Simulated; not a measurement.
# V2O8Tm2, a composed functional: a self-consistent calculation at fixed positions

Program: an electronic-structure code (development build), plane waves with its own PAW datasets. The cell is strained, with displaced atoms. It was generated, and needn't be a real material.

## Input

Lengths are in Å, energies in eV and positions fractional. Keys for the starting density, mixing and convergence are left out.

```yaml
crystal:
  lattice:
    - [-3.55633841, 3.56390475, 3.2267617]
    - [3.51029547, -3.45949563, 3.05689647]
    - [3.55516709, 3.45832431, -3.10888043]
  atoms:
    - { symbol: V, position: [0.49596985, 0.51098352, 0.99816425] }
    - { symbol: V, position: [0.26723341, 0.77349294, 0.51599084] }
    - { symbol: O, position: [0.53819138, 0.34929455, 0.17825025] }
    - { symbol: O, position: [0.08856151, 0.41162446, 0.29662377] }
    - { symbol: O, position: [0.1480135, 0.34333477, 0.79963174] }
    - { symbol: O, position: [0.10680228, 0.79014203, 0.69766607] }
    - { symbol: O, position: [0.20419256, 0.89946504, 0.31303986] }
    - { symbol: O, position: [0.64254949, 0.439235, 0.80745053] }
    - { symbol: O, position: [0.59732101, 0.89495021, 0.69195906] }
    - { symbol: O, position: [0.67264057, 0.85857651, 0.20183201] }
    - { symbol: Tm, position: [0.99838585, 0.00543574, 0.00013032] }
    - { symbol: Tm, position: [0.75248203, 0.25869684, 0.50733144] }
kpoints:
  mp_grid: { grid: [4, 4, 4], shift: [0.5, 0.5, 0.0] }
magnetization:
  spin_polarized: false
scf:
  occupations: { method: fermi_dirac }
  lower_state_search: standard
hamiltonian:
  pseudopotentials: { kind: paw }
  xc: { exchange: r2scan, correlation: pbesol }
basis:
  ecutwfc: 500
```

## Result

- Free energy: -36281.7285 eV per cell, -3023.4774 eV per atom (its zero depends on the PAW datasets)
- Energy extrapolated to zero smearing: -36281.3644 eV per cell
- Valence electrons: 120
- k-points at the start of the run: 32
- Spin: not polarised

Electrons near each atom are the smooth valence density's integral over a sphere (radii in Å: V 1.40, O 0.95, Tm 1.40). The spheres may overlap, only waves up to 11 Å⁻¹ are summed, and the values aren't ionic charges.

| Atom | Electrons |
|---|---|
| V 1 | 15.58 |
| V 2 | 15.84 |
| O 3 | 5.85 |
| O 4 | 5.76 |
| O 5 | 5.82 |
| O 6 | 5.85 |
| O 7 | 5.90 |
| O 8 | 5.81 |
| O 9 | 5.87 |
| O 10 | 5.84 |
| Tm 11 | 20.73 |
| Tm 12 | 20.74 |

Long-wave Fourier components of the smooth valence density, as its integral over the cell times exp(-iG·r), in electrons:

| h k l | d, Å | Re | Im |
|---|---|---|---|
| 0 0 1 | 4.979 | 0.29 | 2.23 |
| 1 -1 0 | 4.979 | -0.54 | 0.58 |
| 1 0 0 | 4.760 | 5.87 | 6.28 |
| 1 0 -1 | 4.729 | 5.63 | -4.66 |
| 0 1 0 | 4.660 | 6.68 | -6.46 |
| 0 1 -1 | 4.605 | 4.51 | 5.02 |
| 1 -1 -1 | 3.532 | 56.4 | 3.81 |
| 1 -1 1 | 3.510 | 56.4 | 0.19 |
| 1 1 -1 | 3.140 | -0.29 | 1.03 |
| 2 -1 0 | 2.853 | 0.74 | -0.18 |
| 2 -1 -1 | 2.852 | 1.25 | 1.80 |
| 1 0 1 | 2.837 | 2.94 | -2.67 |
| 0 1 1 | 2.822 | 1.31 | 0.64 |
| 1 0 -2 | 2.817 | 0.01 | 1.60 |

This state isn't known to be the ground state.
